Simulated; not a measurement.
# Sr2Se2O6, PBE: a self-consistent calculation at fixed positions

Program: an electronic-structure code (development build), plane waves with its own PAW datasets. The cell matches entry 2213989 of the Crystallography Open Database, at 1.007 times its volume per atom.

## Input

Lengths are in Å, energies in eV and positions fractional. Keys for the starting density, mixing and convergence are left out.

```yaml
crystal:
  lattice:
    - [6.585051, 0.0, 0.0]
    - [0.0, 5.487275, 0.0]
    - [-1.336654, 0.0, 4.260308]
  atoms:
    - { symbol: Sr, position: [0.7016, 0.25, 0.3473] }
    - { symbol: Sr, position: [0.2984, 0.75, 0.6527] }
    - { symbol: Se, position: [0.1566, 0.25, 0.0639] }
    - { symbol: Se, position: [0.8434, 0.75, 0.9361] }
    - { symbol: O, position: [0.1081, 0.25, 0.6735] }
    - { symbol: O, position: [0.8919, 0.75, 0.3265] }
    - { symbol: O, position: [0.3287, 0.4855, 0.1743] }
    - { symbol: O, position: [0.6713, 0.9855, 0.8257] }
    - { symbol: O, position: [0.6713, 0.5145, 0.8257] }
    - { symbol: O, position: [0.3287, 0.0145, 0.1743] }
kpoints:
  mp_grid: { grid: [3, 4, 4], shift: [0.0, 0.5, 0.5] }
magnetization:
  spin_polarized: false
scf:
  occupations: { method: fermi_dirac }
  lower_state_search: "off"
hamiltonian:
  pseudopotentials: { kind: paw }
  xc: pbe
basis:
  ecutwfc: 420
```

## Result

- Free energy: -21435.1382 eV per cell, -2143.5138 eV per atom (its zero depends on the PAW datasets)
- Energy extrapolated to zero smearing: -21435.1382 eV per cell
- Valence electrons: 88
- k-points at the start of the run: 12
- Spin: not polarised

Electrons near each atom are the smooth valence density's integral over a sphere (radii in Å: Sr 1.40, Se 1.40, O 0.95). The spheres may overlap, only waves up to 11 Å⁻¹ are summed, and the values aren't ionic charges.

| Atom | Electrons |
|---|---|
| Sr 1 | 7.99 |
| Sr 2 | 7.99 |
| Se 3 | 17.04 |
| Se 4 | 17.04 |
| O 5 | 5.78 |
| O 6 | 5.78 |
| O 7 | 5.78 |
| O 8 | 5.78 |
| O 9 | 5.78 |
| O 10 | 5.78 |

Long-wave Fourier components of the smooth valence density, as its integral over the cell times exp(-iG·r), in electrons:

| h k l | d, Å | Re | Im |
|---|---|---|---|
| 1 0 0 | 6.283 | 9.03 | 0.00 |
| 0 0 1 | 4.260 | 20.7 | 0.00 |
| 1 0 -1 | 4.150 | 15.5 | 0.00 |
| 1 1 0 | 4.133 | -16.9 | 0.00 |
| 1 -1 0 | 4.133 | 16.9 | 0.00 |
| 0 1 1 | 3.365 | -10.6 | 0.00 |
| 0 1 -1 | 3.365 | 10.6 | 0.00 |
| 1 1 -1 | 3.310 | -25.7 | 0.00 |
| 1 -1 -1 | 3.310 | 25.7 | 0.00 |
| 2 0 0 | 3.142 | -24.5 | 0.00 |
| 1 0 1 | 3.119 | -3.41 | 0.00 |
| 2 0 -1 | 2.992 | -17.5 | 0.00 |
| 0 2 0 | 2.744 | -20.2 | 0.00 |
| 2 1 0 | 2.726 | -30.1 | 0.00 |

This state isn't known to be the ground state.
